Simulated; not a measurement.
# Ga2Mo6, PBE: a self-consistent calculation at fixed positions

Program: an electronic-structure code (development build), plane waves with its own PAW datasets. The cell is disordered. It was generated, and needn't be a real material.

## Input

Lengths are in Å, energies in eV and positions fractional. Keys for the starting density, mixing and convergence are left out.

```yaml
crystal:
  lattice:
    - [4.296725, 0.371685, 0.317728]
    - [-0.248273, 4.861132, 0.892924]
    - [-0.659553, 0.04751, 5.880979]
  atoms:
    - { symbol: Ga, position: [0.078367, 0.313036, 0.926357] }
    - { symbol: Ga, position: [0.242516, 0.505426, 0.589456] }
    - { symbol: Mo, position: [0.627534, 0.49099, 0.09347] }
    - { symbol: Mo, position: [0.281363, 0.877769, 0.850384] }
    - { symbol: Mo, position: [0.098653, 0.227841, 0.330849] }
    - { symbol: Mo, position: [0.735266, 0.615446, 0.645429] }
    - { symbol: Mo, position: [0.759093, 0.104076, 0.676305] }
    - { symbol: Mo, position: [0.605371, 0.968206, 0.265608] }
kpoints:
  mp_grid: { grid: [4, 4, 3], shift: [0.0, 0.0, 0.5] }
magnetization:
  spin_polarized: false
scf:
  occupations: { method: cold, width: 0.021 }
  lower_state_search: "off"
hamiltonian:
  pseudopotentials: { kind: paw }
  xc: pbe
basis:
  ecutwfc: 420
```

## Result

- Free energy: -37292.7895 eV per cell, -4661.5987 eV per atom (its zero depends on the PAW datasets)
- Energy extrapolated to zero smearing: -37292.7895 eV per cell
- Valence electrons: 110
- k-points at the start of the run: 26
- Spin: not polarised

Electrons near each atom are the smooth valence density's integral over a sphere (radii in Å: Ga 1.40, Mo 1.40). The spheres may overlap, only waves up to 11 Å⁻¹ are summed, and the values aren't ionic charges.

| Atom | Electrons |
|---|---|
| Ga 1 | 13.28 |
| Ga 2 | 13.18 |
| Mo 3 | 12.93 |
| Mo 4 | 13.01 |
| Mo 5 | 13.13 |
| Mo 6 | 13.50 |
| Mo 7 | 13.25 |
| Mo 8 | 12.91 |

Long-wave Fourier components of the smooth valence density, as its integral over the cell times exp(-iG·r), in electrons:

| h k l | d, Å | Re | Im |
|---|---|---|---|
| 0 0 1 | 5.801 | -2.06 | 12.2 |
| 0 1 0 | 4.848 | -5.70 | -10.9 |
| 1 0 0 | 4.315 | 0.67 | 2.54 |
| 0 1 1 | 4.138 | -7.85 | -7.94 |
| 1 0 -1 | 3.543 | -5.22 | -9.80 |
| 0 1 -1 | 3.408 | 7.89 | 3.22 |
| 1 0 1 | 3.386 | 2.48 | 3.41 |
| 1 1 0 | 3.317 | -7.75 | -13.7 |
| 1 -1 0 | 3.137 | 0.40 | 21.0 |
| 1 1 1 | 3.008 | 1.26 | -9.03 |
| 1 -1 -1 | 2.966 | -2.29 | -3.05 |
| 0 0 2 | 2.900 | -7.97 | -6.12 |
| 1 1 -1 | 2.766 | 5.86 | -23.1 |
| 0 1 2 | 2.735 | -10.9 | 16.5 |

This state isn't known to be the ground state.
